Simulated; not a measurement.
# Br6C2H2, a composed functional: a self-consistent calculation at fixed positions

Program: an electronic-structure code (development build), plane waves with its own PAW datasets. The cell is a slab in vacuum. It was generated, and needn't be a real material.

## Input

Lengths are in Å, energies in eV and positions fractional. Keys for the starting density, mixing and convergence are left out.

```yaml
crystal:
  lattice:
    - [6.02835, 0.0, 0.0]
    - [3.0682, -8.944925, 0.0]
    - [0.0, 0.0, 20.61150204]
  atoms:
    - { symbol: Br, position: [0.069386, 0.038713, 0.4123911] }
    - { symbol: Br, position: [0.585963, 0.728654, 0.53591243] }
    - { symbol: Br, position: [0.466779, 0.183857, 0.50453253] }
    - { symbol: Br, position: [0.046851, 0.621608, 0.46484822] }
    - { symbol: Br, position: [0.890306, 0.27393, 0.55477213] }
    - { symbol: Br, position: [0.976622, 0.818218, 0.5876089] }
    - { symbol: C, position: [0.564234, 0.323206, 0.54752561] }
    - { symbol: C, position: [0.836468, 0.777455, 0.51228483] }
    - { symbol: H, position: [0.501939, 0.434, 0.51771053] }
    - { symbol: H, position: [0.802172, 0.873008, 0.47897675] }
kpoints:
  mp_grid: { grid: [3, 2, 1], shift: [0.0, 0.5, 0.0] }
magnetization:
  spin_polarized: false
scf:
  occupations: { method: cold, width: 0.0108 }
  lower_state_search: "off"
hamiltonian:
  pseudopotentials: { kind: paw }
  xc: { exchange: { rpw86: 0.87, pbe: 0.13 }, correlation: pbe }
efield:
  axis: 3
  dipole_correction: true
  amplitude: 0.046
basis:
  ecutwfc: 420
```

## Result

- Free energy: -17416.0860 eV per cell, -1741.6086 eV per atom (its zero depends on the PAW datasets)
- Energy extrapolated to zero smearing: -17416.0860 eV per cell
- Valence electrons: 52
- k-points at the start of the run: 3
- Spin: not polarised

Electrons near each atom are the smooth valence density's integral over a sphere (radii in Å: Br 1.40, C 1.06, H 0.66). The spheres may overlap, only waves up to 11 Å⁻¹ are summed, and the values aren't ionic charges.

| Atom | Electrons |
|---|---|
| Br 1 | 5.85 |
| Br 2 | 6.38 |
| Br 3 | 6.17 |
| Br 4 | 6.24 |
| Br 5 | 6.12 |
| Br 6 | 6.26 |
| C 7 | 3.92 |
| C 8 | 4.35 |
| H 9 | 0.77 |
| H 10 | 0.86 |

Long-wave Fourier components of the smooth valence density, as its integral over the cell times exp(-iG·r), in electrons:

| h k l | d, Å | Re | Im |
|---|---|---|---|
| 0 0 1 | 20.611 | -48.0 | 3.87 |
| 0 0 2 | 10.306 | 37.6 | -7.04 |
| 0 1 0 | 8.945 | 3.88 | 3.57 |
| 0 1 1 | 8.206 | -3.95 | -5.09 |
| 0 1 -1 | 8.206 | -1.57 | -1.20 |
| 0 0 3 | 6.870 | -24.2 | 9.00 |
| 0 1 2 | 6.755 | 1.43 | 5.16 |
| 0 1 -2 | 6.755 | -1.46 | -1.04 |
| 1 1 0 | 5.723 | 1.09 | 6.57 |
| 1 0 0 | 5.702 | 8.04 | 7.01 |
| 1 1 1 | 5.514 | -1.83 | -6.29 |
| 1 1 -1 | 5.514 | 1.64 | -6.50 |
| 1 0 1 | 5.496 | -10.4 | -8.48 |
| 1 0 -1 | 5.496 | -2.06 | -5.11 |

This state isn't known to be the ground state.
